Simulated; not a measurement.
# FeSnRu2, r2SCAN0: a self-consistent calculation at fixed positions

Program: an electronic-structure code (development build), plane waves with its own PAW datasets. The cell is strained, with displaced atoms. It was generated, and needn't be a real material.

## Input

Lengths are in Å, energies in eV and positions fractional. Keys for the starting density, mixing and convergence are left out.

```yaml
crystal:
  lattice:
    - [0.006728, 3.093776, 2.997418]
    - [3.053024, -0.041461, 3.045607]
    - [3.040978, 3.129919, -0.029415]
  atoms:
    - { symbol: Fe, position: [0.058805, 0.023926, 0.994381], spin: 4.0 }
    - { symbol: Sn, position: [0.508862, 0.517983, 0.516736], spin: 0.0 }
    - { symbol: Ru, position: [0.26982, 0.265575, 0.181291], spin: 2.0 }
    - { symbol: Ru, position: [0.693826, 0.771447, 0.795988], spin: 2.0 }
kpoints:
  mp_grid: { grid: [3, 3, 3], shift: [0, 0, 0] }
magnetization:
  spin_polarized: true
scf:
  occupations: { method: fermi_dirac }
hamiltonian:
  pseudopotentials: { kind: paw }
  xc: r2scan0
basis:
  ecutwfc: 500
```

## Result

The hybrid ran on the mesh above. Its free energy and density were then corrected to a 5×5×5 mesh, by adding the change that an r2SCAN run showed between the two meshes.

- Free energy: -22299.7675 eV per cell, -5574.9419 eV per atom (its zero depends on the PAW datasets)
- Valence electrons: 62
- k-points at the start of the run: 14
- Spin: collinear
- Total spin moment of the cell: about 4.5 μB

Electrons near each atom are the smooth valence density's integral over a sphere (radii in Å: Fe 1.40, Sn 1.40, Ru 1.40). The spheres may overlap, only waves up to 11 Å⁻¹ are summed, and the values aren't ionic charges. The spin moments are the program's own, from other spheres that don't overlap.

| Atom | Electrons | Spin moment, μB |
|---|---|---|
| Fe 1 | 15.88 | 3.49 |
| Sn 2 | 12.80 | -0.02 |
| Ru 3 | 15.59 | 0.54 |
| Ru 4 | 15.56 | 0.56 |

Long-wave Fourier components of the smooth valence density, as the integral over the cell of the density times exp(-iG·r), in electrons:

| h k l | d, Å | Re | Im |
|---|---|---|---|
| 0 1 0 | 3.584 | 3.36 | -0.85 |
| 0 0 1 | 3.565 | 11.0 | 1.99 |
| 1 1 1 | 3.521 | -1.14 | -3.46 |
| 1 0 0 | 3.510 | -3.00 | -4.54 |
| 1 0 1 | 3.132 | -0.39 | -8.97 |
| 0 1 1 | 3.044 | 1.13 | -2.30 |
| 1 1 0 | 3.035 | -1.15 | -7.08 |
| 0 1 -1 | 2.208 | 27.3 | -4.11 |
| 1 -1 0 | 2.184 | 27.1 | 1.31 |
| 1 1 2 | 2.181 | 25.0 | -4.44 |
| 1 2 1 | 2.156 | 25.3 | -8.07 |
| 2 1 1 | 2.153 | 23.9 | -6.20 |
| 1 0 -1 | 2.143 | 24.4 | -2.77 |
| 1 -1 1 | 1.893 | 3.98 | -0.92 |

This state isn't known to be the ground state. The atoms' spin moments are those before the correction to the finer mesh.
